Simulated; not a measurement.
# SnMnNi2, a composed functional: a self-consistent calculation at fixed positions

Program: an electronic-structure code (development build), plane waves with its own PAW datasets. The cell is a known structure type with other elements put in, at an estimated volume. It was generated, and needn't be a real material.

## Input

Lengths are in Å, energies in eV and positions fractional. Keys for the starting density, mixing and convergence are left out.

```yaml
crystal:
  lattice:
    - [0.0, 3.013213, 3.013213]
    - [3.013213, 0.0, 3.013213]
    - [3.013213, 3.013213, 0.0]
  atoms:
    - { symbol: Sn, position: [0.5, 0.5, 0.5] }
    - { symbol: Mn, position: [0.0, 0.0, 0.0], spin: 4.5 }
    - { symbol: Ni, position: [0.25, 0.25, 0.25], spin: 2.0 }
    - { symbol: Ni, position: [0.75, 0.75, 0.75], spin: 2.0 }
kpoints:
  mp_grid: { grid: [3, 3, 3], shift: [0, 0, 0] }
magnetization:
  spin_polarized: true
scf:
  occupations: { method: fermi_dirac }
  lower_state_search: full
hamiltonian:
  pseudopotentials: { kind: paw }
  xc:
    exchange: hjs_pbesol
    correlation: pbesol
    exx: { coeff: 0.276, omega: 0.153 }
basis:
  ecutwfc: 420
```

## Result

The hybrid ran on the mesh above. Its free energy and density were then corrected to a 5×5×5 mesh, by adding the change that a PBEsol run showed between the two meshes.

- Free energy: -21483.7404 eV per cell, -5370.9351 eV per atom (its zero depends on the PAW datasets)
- Valence electrons: 65
- Spin: collinear
- Total spin moment of the cell: about 5.3 μB

Electrons near each atom are the smooth valence density's integral over a sphere (radii in Å: Sn 1.40, Mn 1.40, Ni 1.38). The spheres may overlap, only waves up to 11 Å⁻¹ are summed, and the values aren't ionic charges. The spin moments are the program's own, from other spheres that don't overlap.

| Atom | Electrons | Spin moment, μB |
|---|---|---|
| Sn 1 | 12.63 | -0.01 |
| Mn 2 | 14.38 | 4.16 |
| Ni 3 | 17.86 | 0.70 |
| Ni 4 | 17.86 | 0.70 |

Long-wave Fourier components of the smooth valence density, as its integral over the cell times exp(-iG·r), in electrons:

| h k l | d, Å | Re | Im |
|---|---|---|---|
| 0 0 1 | 3.479 | 2.06 | 0.00 |
| 0 1 0 | 3.479 | 2.06 | 0.00 |
| 1 0 0 | 3.479 | 2.06 | 0.00 |
| 1 1 1 | 3.479 | 2.06 | 0.00 |
| 0 1 1 | 3.013 | -8.85 | 0.00 |
| 1 0 1 | 3.013 | -8.85 | 0.00 |
| 1 1 0 | 3.013 | -8.85 | 0.00 |
| 0 1 -1 | 2.131 | 35.7 | 0.00 |
| 1 0 -1 | 2.131 | 35.7 | 0.00 |
| 1 1 2 | 2.131 | 35.7 | 0.00 |
| 1 -1 0 | 2.131 | 35.7 | 0.00 |
| 1 2 1 | 2.131 | 35.7 | 0.00 |
| 2 1 1 | 2.131 | 35.7 | 0.00 |
| 0 1 2 | 1.817 | 2.24 | 0.00 |

This state isn't known to be the ground state.
